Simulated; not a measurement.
# O7Mg2P2, PBE: a self-consistent calculation at fixed positions

Program: an electronic-structure code (development build), plane waves with its own PAW datasets. The cell is strained, with displaced atoms. It was generated, and needn't be a real material.

## Input

Lengths are in Å, energies in eV and positions fractional. Keys for the starting density, mixing and convergence are left out.

```yaml
crystal:
  lattice:
    - [3.291277, 4.17786, -0.047824]
    - [3.34435, -4.21946, -0.027405]
    - [1.172507, 0.003755, -4.401632]
  atoms:
    - { symbol: O, position: [0.002188, 0.005, 0.998064] }
    - { symbol: O, position: [0.388583, 0.078806, 0.290528] }
    - { symbol: O, position: [0.915745, 0.612483, 0.708771] }
    - { symbol: O, position: [0.605751, 0.918528, 0.713028] }
    - { symbol: O, position: [0.08191, 0.396814, 0.297094] }
    - { symbol: Mg, position: [0.312402, 0.69299, 0.508526] }
    - { symbol: Mg, position: [0.697792, 0.302118, 0.499701] }
    - { symbol: P, position: [0.21818, 0.21525, 0.100432] }
    - { symbol: P, position: [0.784147, 0.780613, 0.897589] }
    - { symbol: O, position: [0.407488, 0.40788, 0.776087] }
    - { symbol: O, position: [0.588873, 0.597843, 0.224254] }
kpoints:
  mp_grid: { grid: [4, 4, 4], shift: [0.0, 0.0, 0.5] }
magnetization:
  spin_polarized: false
scf:
  occupations: { method: fermi_dirac }
  lower_state_search: "off"
hamiltonian:
  pseudopotentials: { kind: paw }
  xc: pbe
basis:
  ecutwfc: 420
```

## Result

- Free energy: -9339.8995 eV per cell, -849.0818 eV per atom (its zero depends on the PAW datasets)
- Energy extrapolated to zero smearing: -9339.8995 eV per cell
- Valence electrons: 72
- k-points at the start of the run: 32
- Spin: not polarised

Electrons near each atom are the smooth valence density's integral over a sphere (radii in Å: O 0.95, Mg 1.40, P 1.39). The spheres may overlap, only waves up to 11 Å⁻¹ are summed, and the values aren't ionic charges.

| Atom | Electrons |
|---|---|
| O 1 | 5.97 |
| O 2 | 5.87 |
| O 3 | 5.89 |
| O 4 | 5.86 |
| O 5 | 5.82 |
| Mg 6 | 9.57 |
| Mg 7 | 9.47 |
| P 8 | 8.16 |
| P 9 | 8.25 |
| O 10 | 5.83 |
| O 11 | 5.82 |

Long-wave Fourier components of the smooth valence density, as its integral over the cell times exp(-iG·r), in electrons:

| h k l | d, Å | Re | Im |
|---|---|---|---|
| 0 1 0 | 5.120 | -7.12 | 0.25 |
| 1 0 0 | 5.053 | -7.61 | -0.09 |
| 0 0 1 | 4.388 | -10.4 | 0.57 |
| 1 -1 0 | 4.198 | 0.96 | 0.72 |
| 0 1 1 | 3.747 | 1.35 | -0.04 |
| 1 0 1 | 3.735 | 1.40 | -0.27 |
| 1 1 0 | 3.196 | 1.10 | -0.55 |
| 1 -1 1 | 3.041 | 20.8 | -0.45 |
| 0 1 -1 | 3.030 | 15.3 | 0.11 |
| 1 -1 -1 | 3.026 | 20.9 | -0.48 |
| 1 0 -1 | 3.008 | 14.6 | 0.02 |
| 1 1 1 | 2.994 | -18.6 | 0.43 |
| 1 -2 0 | 2.577 | 7.81 | -1.00 |
| 0 2 0 | 2.560 | 0.88 | -0.76 |

This state isn't known to be the ground state.
